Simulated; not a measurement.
# Na2Cu2Cl6, r2SCAN: a self-consistent calculation at fixed positions

Program: an electronic-structure code (development build), plane waves with its own PAW datasets. The cell is a known structure type with other elements put in, at an estimated volume. It was generated, and needn't be a real material.

## Input

Lengths are in Å, energies in eV and positions fractional. Keys for the starting density, mixing and convergence are left out.

```yaml
crystal:
  lattice:
    - [6.52596149, 0.0, 0.0]
    - [-3.26298075, 5.65165564, 0.0]
    - [-3.26298075, 1.88388488, 6.14773098]
  atoms:
    - { symbol: Na, position: [0.1449, 0.8551, 0.4347] }
    - { symbol: Na, position: [0.8551, 0.1449, 0.5653] }
    - { symbol: Cu, position: [0.3407, 0.6593, 0.0221] }
    - { symbol: Cu, position: [0.6593, 0.3407, 0.9779] }
    - { symbol: Cl, position: [0.449, 0.9328, 0.2331] }
    - { symbol: Cl, position: [0.0672, 0.2831, 0.2331] }
    - { symbol: Cl, position: [0.7169, 0.551, 0.2331] }
    - { symbol: Cl, position: [0.551, 0.0672, 0.7669] }
    - { symbol: Cl, position: [0.9328, 0.7169, 0.7669] }
    - { symbol: Cl, position: [0.2831, 0.449, 0.7669] }
kpoints:
  mp_grid: { grid: [4, 4, 3], shift: [0.0, 0.0, 0.5] }
magnetization:
  spin_polarized: false
scf:
  occupations: { method: fermi_dirac }
  lower_state_search: "off"
hamiltonian:
  pseudopotentials: { kind: paw }
  xc: r2scan
basis:
  ecutwfc: 500
```

## Result

- Free energy: -22752.3649 eV per cell, -2275.2365 eV per atom (its zero depends on the PAW datasets)
- Energy extrapolated to zero smearing: -22752.1824 eV per cell
- Valence electrons: 98
- k-points at the start of the run: 26
- Spin: not polarised

Electrons near each atom are the smooth valence density's integral over a sphere (radii in Å: Na 1.40, Cu 1.40, Cl 1.28). The spheres may overlap, only waves up to 11 Å⁻¹ are summed, and the values aren't ionic charges.

| Atom | Electrons |
|---|---|
| Na 1 | 8.26 |
| Na 2 | 8.26 |
| Cu 3 | 18.10 |
| Cu 4 | 18.10 |
| Cl 5 | 6.21 |
| Cl 6 | 6.21 |
| Cl 7 | 6.21 |
| Cl 8 | 6.21 |
| Cl 9 | 6.21 |
| Cl 10 | 6.21 |

Long-wave Fourier components of the smooth valence density, as its integral over the cell times exp(-iG·r), in electrons:

| h k l | d, Å | Re | Im |
|---|---|---|---|
| 0 0 1 | 6.148 | 23.7 | 0.00 |
| 0 1 0 | 5.404 | -11.6 | 0.00 |
| 1 0 0 | 5.404 | -11.6 | 0.00 |
| 1 -1 -1 | 5.404 | -11.6 | 0.00 |
| 0 1 1 | 4.819 | -20.7 | 0.00 |
| 1 -1 0 | 4.819 | -20.7 | 0.00 |
| 1 0 -1 | 4.819 | -20.7 | 0.00 |
| 1 0 1 | 3.573 | -30.5 | 0.00 |
| 0 1 -1 | 3.573 | -30.5 | 0.00 |
| 1 -1 -2 | 3.573 | -30.5 | 0.00 |
| 1 -2 -1 | 3.263 | 32.3 | 0.00 |
| 1 1 0 | 3.263 | 32.3 | 0.00 |
| 2 -1 -1 | 3.263 | 32.3 | 0.00 |
| 0 1 2 | 3.089 | -9.24 | 0.00 |

This state isn't known to be the ground state.
